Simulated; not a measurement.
# Cs2Se6Tb2Zn2, PBE: a self-consistent calculation at fixed positions

Program: an electronic-structure code (development build), plane waves with its own PAW datasets. The cell is a slab in vacuum. It was generated, and needn't be a real material.

## Input

Lengths are in Å, energies in eV and positions fractional. Keys for the starting density, mixing and convergence are left out.

```yaml
crystal:
  lattice:
    - [4.259288, 0.0, 0.0]
    - [-0.035072, -10.896331, 0.0]
    - [0.0, 0.0, 18.799587]
  atoms:
    - { symbol: Cs, position: [0.866967, 0.76937, 0.074607] }
    - { symbol: Cs, position: [0.296231, 0.273139, 0.070082] }
    - { symbol: Se, position: [0.192953, 0.771511, 0.232697] }
    - { symbol: Se, position: [0.331235, 0.265294, 0.32915] }
    - { symbol: Tb, position: [0.337806, 0.034597, 0.272512] }
    - { symbol: Tb, position: [0.303904, 0.516659, 0.260366] }
    - { symbol: Se, position: [0.81875, 0.961882, 0.384686] }
    - { symbol: Se, position: [0.859055, 0.423554, 0.16555] }
    - { symbol: Se, position: [0.819132, 0.106172, 0.168332] }
    - { symbol: Se, position: [0.856473, 0.583476, 0.38215] }
    - { symbol: Zn, position: [0.801616, 0.771053, 0.308569] }
    - { symbol: Zn, position: [0.84339, 0.267858, 0.227832] }
kpoints:
  mp_grid: { grid: [4, 2, 1], shift: [0.0, 0.5, 0.0] }
magnetization:
  spin_polarized: false
scf:
  occupations: { method: fermi_dirac }
  lower_state_search: "off"
hamiltonian:
  pseudopotentials: { kind: paw }
  xc: pbe
basis:
  ecutwfc: 420
```

## Result

- Free energy: -70681.7890 eV per cell, -5890.1491 eV per atom (its zero depends on the PAW datasets)
- Energy extrapolated to zero smearing: -70680.9062 eV per cell
- Valence electrons: 176
- k-points at the start of the run: 4
- Spin: not polarised

Electrons near each atom are the smooth valence density's integral over a sphere (radii in Å: Cs 1.40, Se 1.40, Tb 1.40, Zn 1.40). The spheres may overlap, only waves up to 11 Å⁻¹ are summed, and the values aren't ionic charges.

| Atom | Electrons |
|---|---|
| Cs 1 | 6.67 |
| Cs 2 | 6.72 |
| Se 3 | 15.21 |
| Se 4 | 14.91 |
| Tb 5 | 16.78 |
| Tb 6 | 16.77 |
| Se 7 | 14.86 |
| Se 8 | 15.42 |
| Se 9 | 15.33 |
| Se 10 | 14.84 |
| Zn 11 | 11.42 |
| Zn 12 | 11.96 |

Long-wave Fourier components of the smooth valence density, as its integral over the cell times exp(-iG·r), in electrons:

| h k l | d, Å | Re | Im |
|---|---|---|---|
| 0 0 1 | 18.800 | -4.90 | -146 |
| 0 1 0 | 10.896 | 0.40 | -7.49 |
| 0 1 1 | 9.427 | -11.2 | -13.3 |
| 0 1 -1 | 9.427 | 3.98 | -13.1 |
| 0 0 2 | 9.400 | -80.2 | 12.8 |
| 0 1 2 | 7.117 | -18.1 | 12.0 |
| 0 1 -2 | 7.117 | 19.2 | 1.47 |
| 0 0 3 | 6.266 | 15.3 | 24.0 |
| 0 2 0 | 5.448 | 1.07 | -3.05 |
| 0 1 3 | 5.432 | 7.43 | 13.9 |
| 0 1 -3 | 5.432 | 2.04 | 15.7 |
| 0 2 1 | 5.233 | -18.1 | 3.70 |
| 0 2 -1 | 5.233 | -11.4 | 7.66 |
| 0 2 2 | 4.714 | 5.01 | 14.1 |

This state isn't known to be the ground state.
